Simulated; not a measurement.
# Ba2CaMoO6, a composed functional: a self-consistent calculation at fixed positions

Program: an electronic-structure code (development build), plane waves with its own PAW datasets. The cell is a slab in vacuum. It was generated, and needn't be a real material.

## Input

Lengths are in Å, energies in eV and positions fractional. Keys for the starting density, mixing and convergence are left out.

```yaml
crystal:
  lattice:
    - [5.938799, 0.0, 0.0]
    - [2.962469, 5.156622, 0.0]
    - [0.0, 0.0, 20.56087723]
  atoms:
    - { symbol: Ba, position: [0.367581, 0.376862, 0.46828107] }
    - { symbol: Ba, position: [0.001351, 0.065624, 0.58659351] }
    - { symbol: Ca, position: [0.009167, 0.044478, 0.41340649] }
    - { symbol: Mo, position: [0.689347, 0.718098, 0.52632498] }
    - { symbol: O, position: [0.841291, 0.414263, 0.47558937] }
    - { symbol: O, position: [0.39665, 0.871012, 0.47195253] }
    - { symbol: O, position: [0.543592, 0.009424, 0.57773033] }
    - { symbol: O, position: [0.981536, 0.567154, 0.57895208] }
    - { symbol: O, position: [0.546749, 0.579418, 0.58092113] }
    - { symbol: O, position: [0.862871, 0.843143, 0.47086723] }
kpoints:
  mp_grid: { grid: [4, 4, 1], shift: [0.0, 0.5, 0.0] }
magnetization:
  spin_polarized: false
scf:
  occupations: { method: fermi_dirac }
hamiltonian:
  pseudopotentials: { kind: paw }
  xc:
    exchange: { pbe: { weight: 1.0, kappa: 1.046, mu: 0.1709 } }
    correlation: { pbe: { weight: 1.0, beta: 0.0443 } }
efield:
  axis: 3
  dipole_correction: true
basis:
  ecutwfc: 420
```

## Result

- Free energy: -21973.1893 eV per cell, -2197.3189 eV per atom (its zero depends on the PAW datasets)
- Energy extrapolated to zero smearing: -21973.1391 eV per cell
- Valence electrons: 80
- k-points at the start of the run: 8
- Spin: not polarised

Electrons near each atom are the smooth valence density's integral over a sphere (radii in Å: Ba 1.40, Ca 1.40, Mo 1.40, O 0.95). The spheres may overlap, only waves up to 11 Å⁻¹ are summed, and the values aren't ionic charges.

| Atom | Electrons |
|---|---|
| Ba 1 | 7.33 |
| Ba 2 | 7.30 |
| Ca 3 | 8.66 |
| Mo 4 | 14.40 |
| O 5 | 5.72 |
| O 6 | 5.71 |
| O 7 | 5.67 |
| O 8 | 5.65 |
| O 9 | 5.67 |
| O 10 | 5.72 |

Long-wave Fourier components of the smooth valence density, as its integral over the cell times exp(-iG·r), in electrons:

| h k l | d, Å | Re | Im |
|---|---|---|---|
| 0 0 1 | 20.561 | -73.3 | 5.94 |
| 0 0 2 | 10.280 | 55.7 | -9.60 |
| 0 0 3 | 6.854 | -32.8 | 9.43 |
| 0 1 0 | 5.157 | 4.15 | 11.9 |
| 1 0 0 | 5.149 | 2.71 | 14.1 |
| 1 1 0 | 5.144 | -5.26 | -10.9 |
| 0 0 4 | 5.140 | 11.2 | -5.41 |
| 0 1 1 | 5.002 | -6.34 | -14.8 |
| 0 1 -1 | 5.002 | 0.50 | -8.76 |
| 1 0 1 | 4.995 | -5.06 | -16.9 |
| 1 0 -1 | 4.995 | 2.11 | -10.2 |
| 1 1 1 | 4.990 | 7.70 | 5.15 |
| 1 1 -1 | 4.990 | 4.57 | 14.8 |
| 0 1 2 | 4.609 | 5.92 | 16.5 |

This state isn't known to be the ground state.
